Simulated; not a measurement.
# InAg2Tb, PBE with spin-orbit coupling: a self-consistent calculation at fixed positions

Program: an electronic-structure code (development build), plane waves with its own PAW datasets. The cell matches entry 1509652 of the Crystallography Open Database, at 1.009 times its volume per atom.

## Input

Lengths are in Å, energies in eV and positions fractional. Keys for the starting density, mixing and convergence are left out.

```yaml
crystal:
  lattice:
    - [0.0, 3.47779, 3.47779]
    - [3.47779, 0.0, 3.47779]
    - [3.47779, 3.47779, 0.0]
  atoms:
    - { symbol: In, position: [0.0, 0.0, 0.0] }
    - { symbol: Ag, position: [0.25, 0.25, 0.25] }
    - { symbol: Ag, position: [0.75, 0.75, 0.75] }
    - { symbol: Tb, position: [0.5, 0.5, 0.5], spin: 6, spin_axis: [0.0, 0.70711, 0.70711] }
kpoints:
  mp_grid: { grid: [5, 5, 5], shift: [0.0, 0.0, 0.0] }
magnetization:
  noncollinear: true
  spin_orbit: true
scf:
  occupations: { method: fermi_dirac }
hamiltonian:
  pseudopotentials: { kind: paw_fr }
  xc: pbe
basis:
  ecutwfc: 420
```

## Result

- Free energy: -30741.8248 eV per cell, -7685.4562 eV per atom (its zero depends on the PAW datasets)
- Energy extrapolated to zero smearing: -30741.7053 eV per cell
- Valence electrons: 70
- k-points at the start of the run: 27
- Spin: spinor wavefunctions
- Total spin moment of the cell: about (0.0, 4.2, 4.2) μB

Electrons near each atom are the smooth valence density's integral over a sphere (radii in Å: In 1.40, Ag 1.40, Tb 1.40). The spheres may overlap, only waves up to 11 Å⁻¹ are summed, and the values aren't ionic charges. The spin moments are the program's own, under a smooth weight round each atom that overlaps its neighbours', so an atom can show some of a neighbour's spin and they needn't add up to the total.

| Atom | Electrons | Spin moment (x, y, z), μB |
|---|---|---|
| In 1 | 11.49 | 0.00, 0.00, 0.00 |
| Ag 2 | 18.13 | 0.00, 0.01, 0.01 |
| Ag 3 | 18.13 | 0.00, 0.01, 0.01 |
| Tb 4 | 16.78 | 0.00, 3.93, 3.93 |

Long-wave Fourier components of the smooth valence density, as its integral over the cell times exp(-iG·r), in electrons:

| h k l | d, Å | Re | Im |
|---|---|---|---|
| 0 0 1 | 4.016 | -4.53 | 0.00 |
| 0 1 0 | 4.016 | -4.53 | 0.00 |
| 1 0 0 | 4.016 | -4.53 | 0.00 |
| 1 1 1 | 4.016 | -4.53 | 0.00 |
| 0 1 1 | 3.478 | -6.52 | 0.00 |
| 1 0 1 | 3.478 | -6.52 | 0.00 |
| 1 1 0 | 3.478 | -6.52 | 0.00 |
| 1 -1 0 | 2.459 | 37.0 | 0.00 |
| 0 1 -1 | 2.459 | 37.0 | 0.00 |
| 1 0 -1 | 2.459 | 37.0 | 0.00 |
| 1 1 2 | 2.459 | 37.0 | 0.00 |
| 1 2 1 | 2.459 | 37.0 | 0.00 |
| 2 1 1 | 2.459 | 37.0 | 0.00 |
| 0 2 1 | 2.097 | -3.08 | 0.00 |

This state isn't known to be the ground state. An open f shell has many self-consistent states, and a run often ends in a higher one.
